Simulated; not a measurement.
# GaTa4Se8, a composed functional: a self-consistent calculation at fixed positions

Program: an electronic-structure code (development build), plane waves with its own PAW datasets. The cell is strained, with displaced atoms. It was generated, and needn't be a real material.

## Input

Lengths are in Å, energies in eV and positions fractional. Keys for the starting density, mixing and convergence are left out.

```yaml
crystal:
  lattice:
    - [-0.002978, 5.116118, 5.172419]
    - [5.159152, 0.032127, 5.137314]
    - [5.147053, 5.068914, 0.044227]
  atoms:
    - { symbol: Ga, position: [0.003573, 0.999571, 0.98811] }
    - { symbol: Ta, position: [0.608352, 0.594552, 0.600671] }
    - { symbol: Ta, position: [0.179257, 0.602809, 0.612258] }
    - { symbol: Ta, position: [0.593046, 0.600784, 0.212038] }
    - { symbol: Ta, position: [0.601252, 0.18765, 0.596128] }
    - { symbol: Se, position: [0.363293, 0.367256, 0.361297] }
    - { symbol: Se, position: [0.906885, 0.360318, 0.364655] }
    - { symbol: Se, position: [0.35834, 0.369442, 0.904574] }
    - { symbol: Se, position: [0.367727, 0.895118, 0.370126] }
    - { symbol: Se, position: [0.86661, 0.856416, 0.860475] }
    - { symbol: Se, position: [0.399534, 0.870742, 0.86218] }
    - { symbol: Se, position: [0.854111, 0.869821, 0.415028] }
    - { symbol: Se, position: [0.866135, 0.392253, 0.885824] }
kpoints:
  mp_grid: { grid: [3, 3, 3], shift: [0.0, 0.5, 0.0] }
magnetization:
  spin_polarized: false
scf:
  occupations: { method: gaussian, width: 0.0945 }
  lower_state_search: "off"
hamiltonian:
  pseudopotentials: { kind: paw }
  xc: { exchange: r2scan, correlation: pbe }
basis:
  ecutwfc: 500
```

## Result

- Free energy: -87391.0670 eV per cell, -6722.3898 eV per atom (its zero depends on the PAW datasets)
- Energy extrapolated to zero smearing: -87391.0488 eV per cell
- Valence electrons: 193
- k-points at the start of the run: 14
- Spin: not polarised

Electrons near each atom are the smooth valence density's integral over a sphere (radii in Å: Ga 1.40, Ta 1.40, Se 1.40). The spheres may overlap, only waves up to 11 Å⁻¹ are summed, and the values aren't ionic charges.

| Atom | Electrons |
|---|---|
| Ga 1 | 12.20 |
| Ta 2 | 11.37 |
| Ta 3 | 11.39 |
| Ta 4 | 11.49 |
| Ta 5 | 11.40 |
| Se 6 | 15.40 |
| Se 7 | 15.40 |
| Se 8 | 15.39 |
| Se 9 | 15.48 |
| Se 10 | 15.28 |
| Se 11 | 15.25 |
| Se 12 | 15.29 |
| Se 13 | 15.26 |

Long-wave Fourier components of the smooth valence density, as its integral over the cell times exp(-iG·r), in electrons:

| h k l | d, Å | Re | Im |
|---|---|---|---|
| 1 0 0 | 5.946 | -9.52 | 8.57 |
| 1 1 1 | 5.941 | -11.9 | -10.5 |
| 0 1 0 | 5.891 | -10.2 | 8.52 |
| 0 0 1 | 5.873 | -11.2 | 9.58 |
| 0 1 1 | 5.155 | 5.59 | 0.85 |
| 1 1 0 | 5.132 | 8.80 | -0.10 |
| 1 0 1 | 5.076 | 12.3 | 0.47 |
| 1 2 1 | 3.640 | 13.9 | -4.02 |
| 2 1 1 | 3.637 | 13.4 | -0.97 |
| 1 0 -1 | 3.634 | 14.6 | -4.76 |
| 1 -1 0 | 3.622 | 12.7 | 2.20 |
| 1 1 2 | 3.611 | 15.2 | 0.06 |
| 0 1 -1 | 3.581 | 13.8 | -4.87 |
| 1 -1 -1 | 3.108 | 11.1 | 7.13 |

This state isn't known to be the ground state.
